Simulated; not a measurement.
# B4Rh4Gd2, a composed functional: a self-consistent calculation at fixed positions

Program: an electronic-structure code (development build), plane waves with its own PAW datasets. The cell is a known structure type with other elements put in, at an estimated volume. It was generated, and needn't be a real material.

## Input

Lengths are in Å, energies in eV and positions fractional. Keys for the starting density, mixing and convergence are left out.

```yaml
crystal:
  lattice:
    - [0.0, 4.642353, 2.918051]
    - [0.0, -4.642353, 2.918051]
    - [5.391636, 0.0, -2.918051]
  atoms:
    - { symbol: B, position: [0.694, 0.806, 0.25] }
    - { symbol: B, position: [0.056, 0.444, 0.25] }
    - { symbol: B, position: [0.306, 0.194, 0.75] }
    - { symbol: B, position: [0.944, 0.556, 0.75] }
    - { symbol: Rh, position: [0.74713, 0.49713, 0.99426] }
    - { symbol: Rh, position: [0.00287, 0.75287, 0.50574] }
    - { symbol: Rh, position: [0.25287, 0.50287, 0.00574] }
    - { symbol: Rh, position: [0.99713, 0.24713, 0.49426] }
    - { symbol: Gd, position: [0.375, 0.125, 0.25] }
    - { symbol: Gd, position: [0.625, 0.875, 0.75] }
kpoints:
  mp_grid: { grid: [4, 4, 4], shift: [0.0, 0.0, 0.0] }
magnetization:
  spin_polarized: false
scf:
  occupations: { method: fermi_dirac }
  lower_state_search: "off"
hamiltonian:
  pseudopotentials: { kind: paw }
  xc: { exchange: rpw86, correlation: lyp }
basis:
  ecutwfc: 420
```

## Result

- Free energy: -45177.5568 eV per cell, -4517.7557 eV per atom (its zero depends on the PAW datasets)
- Energy extrapolated to zero smearing: -45177.3716 eV per cell
- Valence electrons: 116
- k-points at the start of the run: 18
- Spin: not polarised

Electrons near each atom are the smooth valence density's integral over a sphere (radii in Å: B 1.15, Rh 1.40, Gd 1.40). The spheres may overlap, only waves up to 11 Å⁻¹ are summed, and the values aren't ionic charges.

| Atom | Electrons |
|---|---|
| B 1 | 3.07 |
| B 2 | 3.07 |
| B 3 | 3.07 |
| B 4 | 3.07 |
| Rh 5 | 16.75 |
| Rh 6 | 16.75 |
| Rh 7 | 16.75 |
| Rh 8 | 16.75 |
| Gd 9 | 15.86 |
| Gd 10 | 15.86 |

Long-wave Fourier components of the smooth valence density, as its integral over the cell times exp(-iG·r), in electrons:

| h k l | d, Å | Re | Im |
|---|---|---|---|
| 0 1 0 | 4.492 | -10.1 | 0.00 |
| 0 1 -1 | 4.492 | -10.1 | 0.00 |
| 1 0 0 | 4.492 | 10.1 | 0.00 |
| 1 0 -1 | 4.492 | -10.1 | 0.00 |
| 1 -1 1 | 3.518 | -17.4 | 0.00 |
| 1 -1 -1 | 3.518 | 17.4 | 0.00 |
| 0 1 1 | 2.907 | -35.0 | 0.00 |
| 0 1 -2 | 2.907 | -35.0 | 0.00 |
| 1 0 1 | 2.907 | -35.0 | 0.00 |
| 1 0 -2 | 2.907 | 35.0 | 0.00 |
| 0 0 2 | 2.696 | 14.7 | 0.00 |
| 1 -2 0 | 2.650 | -2.39 | 0.00 |
| 1 -2 1 | 2.650 | 2.39 | 0.00 |
| 2 -1 0 | 2.650 | 2.39 | 0.00 |

This state isn't known to be the ground state.
